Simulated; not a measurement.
# SbMgC2O6, Hartree-Fock: a self-consistent calculation at fixed positions

Program: an electronic-structure code (development build), plane waves with its own PAW datasets. The cell is a known structure type with other elements put in, at an estimated volume. It was generated, and needn't be a real material.

## Input

Lengths are in Å, energies in eV and positions fractional. Keys for the starting density, mixing and convergence are left out.

```yaml
crystal:
  lattice:
    - [2.398395, 4.154138, 0.0]
    - [-2.398395, 4.154138, 0.0]
    - [0.0, -2.769425, 5.235268]
  atoms:
    - { symbol: Sb, position: [0.0, 0.0, 0.0] }
    - { symbol: Mg, position: [0.5, 0.5, 0.5] }
    - { symbol: C, position: [0.2435, 0.2435, 0.7305] }
    - { symbol: C, position: [0.7565, 0.7565, 0.2695] }
    - { symbol: O, position: [0.7618, 0.7662, 0.8367] }
    - { symbol: O, position: [0.3087, 0.7618, 0.8367] }
    - { symbol: O, position: [0.7662, 0.3087, 0.8367] }
    - { symbol: O, position: [0.2382, 0.2338, 0.1633] }
    - { symbol: O, position: [0.6913, 0.2382, 0.1633] }
    - { symbol: O, position: [0.2338, 0.6913, 0.1633] }
kpoints:
  mp_grid: { grid: [3, 3, 2], shift: [0, 0, 0] }
magnetization:
  spin_polarized: false
scf:
  occupations: { method: fermi_dirac }
hamiltonian:
  pseudopotentials: { kind: paw }
  xc: hf
basis:
  ecutwfc: 420
```

## Result

The hybrid ran on the mesh above. Its free energy and density were then corrected to a 5×5×4 mesh, by adding the change that a PBE run showed between the two meshes.

- Free energy: -12141.6181 eV per cell, -1214.1618 eV per atom (its zero depends on the PAW datasets)
- Valence electrons: 69
- k-points at the start of the run: 10
- Spin: not polarised

Electrons near each atom are the smooth valence density's integral over a sphere (radii in Å: Sb 1.40, Mg 1.40, C 1.06, O 0.95). The spheres may overlap, only waves up to 11 Å⁻¹ are summed, and the values aren't ionic charges.

| Atom | Electrons |
|---|---|
| Sb 1 | 17.32 |
| Mg 2 | 9.17 |
| C 3 | 2.46 |
| C 4 | 2.46 |
| O 5 | 5.91 |
| O 6 | 5.89 |
| O 7 | 5.86 |
| O 8 | 5.91 |
| O 9 | 5.89 |
| O 10 | 5.86 |

Long-wave Fourier components of the smooth valence density, as its integral over the cell times exp(-iG·r), in electrons:

| h k l | d, Å | Re | Im |
|---|---|---|---|
| 0 0 1 | 5.235 | 20.2 | 0.00 |
| 0 1 0 | 4.016 | 0.98 | 0.00 |
| 1 0 0 | 4.016 | 0.95 | 0.00 |
| 1 1 -1 | 4.016 | 0.93 | 0.00 |
| 0 1 -1 | 3.672 | 21.7 | 0.00 |
| 1 0 -1 | 3.672 | 21.6 | 0.00 |
| 1 1 0 | 3.672 | 21.5 | 0.00 |
| 0 1 1 | 2.853 | 9.63 | 0.00 |
| 1 0 1 | 2.853 | 9.69 | 0.00 |
| 1 1 -2 | 2.853 | 9.76 | 0.00 |
| 0 0 2 | 2.618 | -0.30 | 0.00 |
| 1 1 1 | 2.506 | 9.78 | 0.00 |
| 0 1 -2 | 2.506 | 9.95 | 0.00 |
| 1 0 -2 | 2.506 | 9.88 | 0.00 |

This state isn't known to be the ground state.
